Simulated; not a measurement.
# F6FeNb, r2SCAN: a self-consistent calculation at fixed positions

Program: an electronic-structure code (development build), plane waves with its own PAW datasets. The cell is strained, with displaced atoms. It was generated, and needn't be a real material.

## Input

Lengths are in Å, energies in eV and positions fractional. Keys for the starting density, mixing and convergence are left out.

```yaml
crystal:
  lattice:
    - [2.725061, 4.708146, -0.002348]
    - [-2.723717, 4.707371, 0.009085]
    - [-0.010442, -3.135106, 4.755941]
  atoms:
    - { symbol: F, position: [0.349172, 0.1693, 0.264917] }
    - { symbol: F, position: [0.722598, 0.350407, 0.252416] }
    - { symbol: F, position: [0.170435, 0.742486, 0.265874] }
    - { symbol: F, position: [0.641555, 0.830069, 0.735061] }
    - { symbol: F, position: [0.276004, 0.634458, 0.732678] }
    - { symbol: F, position: [0.830915, 0.25223, 0.734049] }
    - { symbol: Fe, position: [0.002263, 0.002772, 0.00693] }
    - { symbol: Nb, position: [0.49472, 0.492309, 0.490831] }
kpoints:
  mp_grid: { grid: [4, 4, 4], shift: [0.0, 0.0, 0.0] }
magnetization:
  spin_polarized: false
scf:
  occupations: { method: gaussian, width: 0.019 }
  lower_state_search: "off"
hamiltonian:
  pseudopotentials: { kind: paw }
  xc: r2scan
basis:
  ecutwfc: 500
```

## Result

- Free energy: -13911.1381 eV per cell, -1738.8923 eV per atom (its zero depends on the PAW datasets)
- Energy extrapolated to zero smearing: -13911.1352 eV per cell
- Valence electrons: 71
- k-points at the start of the run: 36
- Spin: not polarised

Electrons near each atom are the smooth valence density's integral over a sphere (radii in Å: F 0.96, Fe 1.40, Nb 1.40). The spheres may overlap, only waves up to 11 Å⁻¹ are summed, and the values aren't ionic charges.

| Atom | Electrons |
|---|---|
| F 1 | 6.78 |
| F 2 | 6.78 |
| F 3 | 6.77 |
| F 4 | 6.75 |
| F 5 | 6.78 |
| F 6 | 6.76 |
| Fe 7 | 15.21 |
| Nb 8 | 12.15 |

Long-wave Fourier components of the smooth valence density, as its integral over the cell times exp(-iG·r), in electrons:

| h k l | d, Å | Re | Im |
|---|---|---|---|
| 0 0 1 | 4.758 | 0.99 | -1.11 |
| 0 1 0 | 4.483 | 2.18 | -1.03 |
| 1 0 0 | 4.475 | 0.68 | -0.72 |
| 1 1 -1 | 4.469 | 1.65 | -0.12 |
| 1 0 -1 | 3.940 | 29.6 | 0.95 |
| 1 1 0 | 3.932 | 30.0 | 0.56 |
| 0 1 -1 | 3.926 | 28.9 | 0.07 |
| 0 1 1 | 2.852 | 10.3 | -0.59 |
| 1 1 -2 | 2.842 | 10.2 | 1.06 |
| 1 0 1 | 2.842 | 10.2 | 0.28 |
| 1 -1 0 | 2.724 | 4.80 | 0.56 |
| 2 1 -1 | 2.720 | 3.21 | -0.22 |
| 1 2 -1 | 2.719 | 3.65 | 0.06 |
| 1 0 -2 | 2.446 | 5.68 | 1.08 |

This state isn't known to be the ground state.
